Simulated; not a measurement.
# K4ZnAs2, PBE: a self-consistent calculation at fixed positions

Program: an electronic-structure code (development build), plane waves with its own PAW datasets. The cell is strained, with displaced atoms. It was generated, and needn't be a real material.

## Input

Lengths are in Å, energies in eV and positions fractional. Keys for the starting density, mixing and convergence are left out.

```yaml
crystal:
  lattice:
    - [5.906661, 0.050042, 0.043428]
    - [2.996263, 5.027207, 0.004372]
    - [3.035247, 1.661255, 9.215198]
  atoms:
    - { symbol: K, position: [0.736616, 0.865378, 0.58205] }
    - { symbol: K, position: [0.208325, 0.243497, 0.376188] }
    - { symbol: K, position: [0.625656, 0.61379, 0.160074] }
    - { symbol: K, position: [0.356192, 0.39338, 0.887525] }
    - { symbol: Zn, position: [0.04884, 0.990616, 0.999536] }
    - { symbol: As, position: [0.946724, 0.903272, 0.255552] }
    - { symbol: As, position: [0.076352, 0.108063, 0.745781] }
kpoints:
  mp_grid: { grid: [4, 4, 2], shift: [0.5, 0.5, 0.5] }
magnetization:
  spin_polarized: false
scf:
  occupations: { method: fermi_dirac }
  lower_state_search: "off"
hamiltonian:
  pseudopotentials: { kind: paw }
  xc: pbe
basis:
  ecutwfc: 420
```

## Result

- Free energy: -19185.3224 eV per cell, -2740.7603 eV per atom (its zero depends on the PAW datasets)
- Energy extrapolated to zero smearing: -19185.3209 eV per cell
- Valence electrons: 78
- k-points at the start of the run: 16
- Spin: not polarised

Electrons near each atom are the smooth valence density's integral over a sphere (radii in Å: K 1.40, Zn 1.40, As 1.40). The spheres may overlap, only waves up to 11 Å⁻¹ are summed, and the values aren't ionic charges.

| Atom | Electrons |
|---|---|
| K 1 | 7.84 |
| K 2 | 7.83 |
| K 3 | 7.83 |
| K 4 | 7.82 |
| Zn 5 | 11.30 |
| As 6 | 14.02 |
| As 7 | 13.94 |

Long-wave Fourier components of the smooth valence density, as its integral over the cell times exp(-iG·r), in electrons:

| h k l | d, Å | Re | Im |
|---|---|---|---|
| 0 0 1 | 9.198 | 8.23 | -3.22 |
| 1 1 1 | 5.046 | 28.1 | -4.11 |
| 1 0 0 | 4.951 | 25.7 | -5.16 |
| 0 1 0 | 4.928 | 25.3 | -1.56 |
| 1 1 0 | 4.789 | 11.1 | -1.78 |
| 1 0 1 | 4.765 | 12.2 | -6.66 |
| 0 1 1 | 4.692 | 13.1 | 2.46 |
| 0 0 2 | 4.599 | -13.8 | 1.81 |
| 1 1 2 | 4.132 | -13.5 | 2.73 |
| 0 1 -1 | 4.063 | -14.7 | -2.04 |
| 1 0 -1 | 4.043 | -6.60 | -4.44 |
| 1 0 2 | 3.755 | 7.65 | 1.53 |
| 1 1 -1 | 3.738 | 9.18 | -1.98 |
| 0 1 2 | 3.693 | 10.3 | -2.28 |

This state isn't known to be the ground state.
